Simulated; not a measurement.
# Sr4Mo2Fe2O12, PBE +U: a self-consistent calculation at fixed positions

Program: an electronic-structure code (development build), plane waves with its own PAW datasets. The cell matches entry 1526639 of the Crystallography Open Database, at 0.991 times its volume per atom.

## Input

Lengths are in Å, energies in eV and positions fractional. Keys for the starting density, mixing and convergence are left out.

```yaml
crystal:
  lattice:
    - [0.0, 5.55560728, 0.0]
    - [2.77780364, -2.77780364, 3.9415812]
    - [-5.55560728, 0.0, 7.8831624]
  atoms:
    - { symbol: Sr, position: [0.125, 0.25, 0.625], spin: 0.0 }
    - { symbol: Sr, position: [0.625, 0.25, 0.125], spin: 0.0 }
    - { symbol: Sr, position: [0.375, 0.75, 0.875], spin: 0.0 }
    - { symbol: Sr, position: [0.875, 0.75, 0.375], spin: 0.0 }
    - { symbol: Mo, position: [0.25, 0.5, 0.25], spin: 2.0 }
    - { symbol: Mo, position: [0.75, 0.5, 0.75], spin: 2.0 }
    - { symbol: Fe, position: [0.0, 0.0, 0.0], spin: 4.0 }
    - { symbol: Fe, position: [0.5, 0.0, 0.5], spin: 4.0 }
    - { symbol: O, position: [0.1175, 0.235, 0.1175], spin: 0.0 }
    - { symbol: O, position: [0.6175, 0.235, 0.6175], spin: 0.0 }
    - { symbol: O, position: [0.3825, 0.765, 0.3825], spin: 0.0 }
    - { symbol: O, position: [0.8825, 0.765, 0.8825], spin: 0.0 }
    - { symbol: O, position: [0.372, 0.248, 0.876], spin: 0.0 }
    - { symbol: O, position: [0.872, 0.248, 0.376], spin: 0.0 }
    - { symbol: O, position: [0.124, 0.752, 0.124], spin: 0.0 }
    - { symbol: O, position: [0.624, 0.752, 0.624], spin: 0.0 }
    - { symbol: O, position: [0.128, 0.752, 0.624], spin: 0.0 }
    - { symbol: O, position: [0.628, 0.752, 0.124], spin: 0.0 }
    - { symbol: O, position: [0.376, 0.248, 0.376], spin: 0.0 }
    - { symbol: O, position: [0.876, 0.248, 0.876], spin: 0.0 }
kpoints:
  mp_grid: { grid: [4, 4, 2], shift: [0.0, 0.5, 0.5] }
magnetization:
  spin_polarized: true
scf:
  occupations: { method: fermi_dirac, width: 0.0849 }
hamiltonian:
  pseudopotentials: { kind: paw }
  xc: pbe
  hubbard:
    projectors: all-electron-ortho-atomic
    sites: [{ species: Fe, l: d, u_eff: 2.54 }]
basis:
  ecutwfc: 420
```

## Result

- Free energy: -39870.9615 eV per cell, -1993.5481 eV per atom (its zero depends on the PAW datasets)
- Energy extrapolated to zero smearing: -39870.9086 eV per cell
- Valence electrons: 172
- k-points at the start of the run: 10
- Spin: collinear
- Total spin moment of the cell: about 8.0 μB

Electrons near each atom are the smooth valence density's integral over a sphere (radii in Å: Sr 1.40, Mo 1.40, Fe 1.40, O 0.95). The spheres may overlap, only waves up to 11 Å⁻¹ are summed, and the values aren't ionic charges. The spin moments are the program's own, from other spheres that don't overlap.

| Atom | Electrons | Spin moment, μB |
|---|---|---|
| Sr 1 | 8.05 | 0.00 |
| Sr 2 | 8.05 | 0.00 |
| Sr 3 | 8.05 | 0.00 |
| Sr 4 | 8.05 | 0.00 |
| Mo 5 | 13.15 | -0.32 |
| Mo 6 | 13.15 | -0.32 |
| Fe 7 | 16.74 | 3.60 |
| Fe 8 | 16.74 | 3.60 |
| O 9 | 5.72 | 0.10 |
| O 10 | 5.72 | 0.10 |
| O 11 | 5.72 | 0.10 |
| O 12 | 5.72 | 0.10 |
| O 13 | 5.73 | 0.07 |
| O 14 | 5.73 | 0.07 |
| O 15 | 5.73 | 0.07 |
| O 16 | 5.73 | 0.07 |
| O 17 | 5.73 | 0.07 |
| O 18 | 5.73 | 0.07 |
| O 19 | 5.73 | 0.07 |
| O 20 | 5.73 | 0.07 |

Long-wave Fourier components of the smooth valence density, as its integral over the cell times exp(-iG·r), in electrons:

| h k l | d, Å | Re | Im |
|---|---|---|---|
| 0 0 2 | 4.541 | 8.68 | 0.00 |
| 0 1 0 | 4.541 | 8.68 | 0.00 |
| 1 0 1 | 4.541 | 8.68 | 0.00 |
| 1 -1 -1 | 4.541 | 8.68 | 0.00 |
| 0 1 2 | 3.942 | 40.8 | 0.00 |
| 1 0 -1 | 3.928 | 40.6 | 0.00 |
| 1 -1 1 | 3.928 | 40.6 | 0.00 |
| 1 1 1 | 2.782 | 35.3 | 0.00 |
| 1 -2 -1 | 2.782 | 35.3 | 0.00 |
| 1 0 3 | 2.782 | 35.3 | 0.00 |
| 1 -1 -3 | 2.782 | 35.3 | 0.00 |
| 0 1 -2 | 2.778 | 35.0 | 0.00 |
| 2 -1 0 | 2.778 | 35.0 | 0.00 |
| 0 1 4 | 2.375 | 4.08 | 0.00 |

This state isn't known to be the ground state.
